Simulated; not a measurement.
# AuRu2Ge2, PBEsol: a self-consistent calculation at fixed positions

Program: an electronic-structure code (development build), plane waves with its own PAW datasets. The cell is a known structure type with other elements put in, then strained and with its atoms displaced. It was generated, and needn't be a real material.

## Input

Lengths are in Å, energies in eV and positions fractional. Keys for the starting density, mixing and convergence are left out.

```yaml
crystal:
  lattice:
    - [-0.032112, 4.094528, -0.144805]
    - [3.961736, -0.032112, 0.051889]
    - [1.904406, 2.199781, -4.840357]
  atoms:
    - { symbol: Au, position: [0.987717, 0.983737, 0.009931] }
    - { symbol: Ru, position: [0.754383, 0.271644, 0.47213] }
    - { symbol: Ru, position: [0.308061, 0.709075, 0.532857] }
    - { symbol: Ge, position: [0.327281, 0.364462, 0.253624] }
    - { symbol: Ge, position: [0.567468, 0.678899, 0.803332] }
kpoints:
  mp_grid: { grid: [5, 5, 4], shift: [0.0, 0.0, 0.0] }
magnetization:
  spin_polarized: false
scf:
  occupations: { method: fermi_dirac }
  lower_state_search: "off"
hamiltonian:
  pseudopotentials: { kind: paw }
  xc: pbesol
basis:
  ecutwfc: 420
```

## Result

- Free energy: -33144.6416 eV per cell, -6628.9283 eV per atom (its zero depends on the PAW datasets)
- Energy extrapolated to zero smearing: -33144.5839 eV per cell
- Valence electrons: 79
- k-points at the start of the run: 51
- Spin: not polarised

Electrons near each atom are the smooth valence density's integral over a sphere (radii in Å: Au 1.40, Ru 1.40, Ge 1.40). The spheres may overlap, only waves up to 11 Å⁻¹ are summed, and the values aren't ionic charges.

| Atom | Electrons |
|---|---|
| Au 1 | 17.83 |
| Ru 2 | 15.63 |
| Ru 3 | 15.53 |
| Ge 4 | 13.99 |
| Ge 5 | 13.76 |

Long-wave Fourier components of the smooth valence density, as its integral over the cell times exp(-iG·r), in electrons:

| h k l | d, Å | Re | Im |
|---|---|---|---|
| 0 0 1 | 4.784 | -6.38 | -1.23 |
| 1 0 1 | 3.857 | 4.97 | -4.15 |
| 0 1 0 | 3.692 | -2.57 | 2.70 |
| 1 0 0 | 3.666 | -4.90 | -3.26 |
| 0 1 1 | 3.628 | -4.84 | 6.56 |
| 1 -1 0 | 2.865 | 10.8 | 12.5 |
| 1 1 1 | 2.824 | 10.9 | 4.33 |
| 1 0 2 | 2.604 | 10.2 | 1.33 |
| 1 -1 1 | 2.534 | 21.8 | -5.05 |
| 0 1 -1 | 2.515 | 28.4 | 2.59 |
| 1 1 2 | 2.465 | 31.8 | -3.24 |
| 0 1 2 | 2.454 | 16.4 | -2.30 |
| 1 0 -1 | 2.433 | 17.3 | 6.06 |
| 1 1 0 | 2.400 | 21.3 | -0.98 |

This state isn't known to be the ground state.
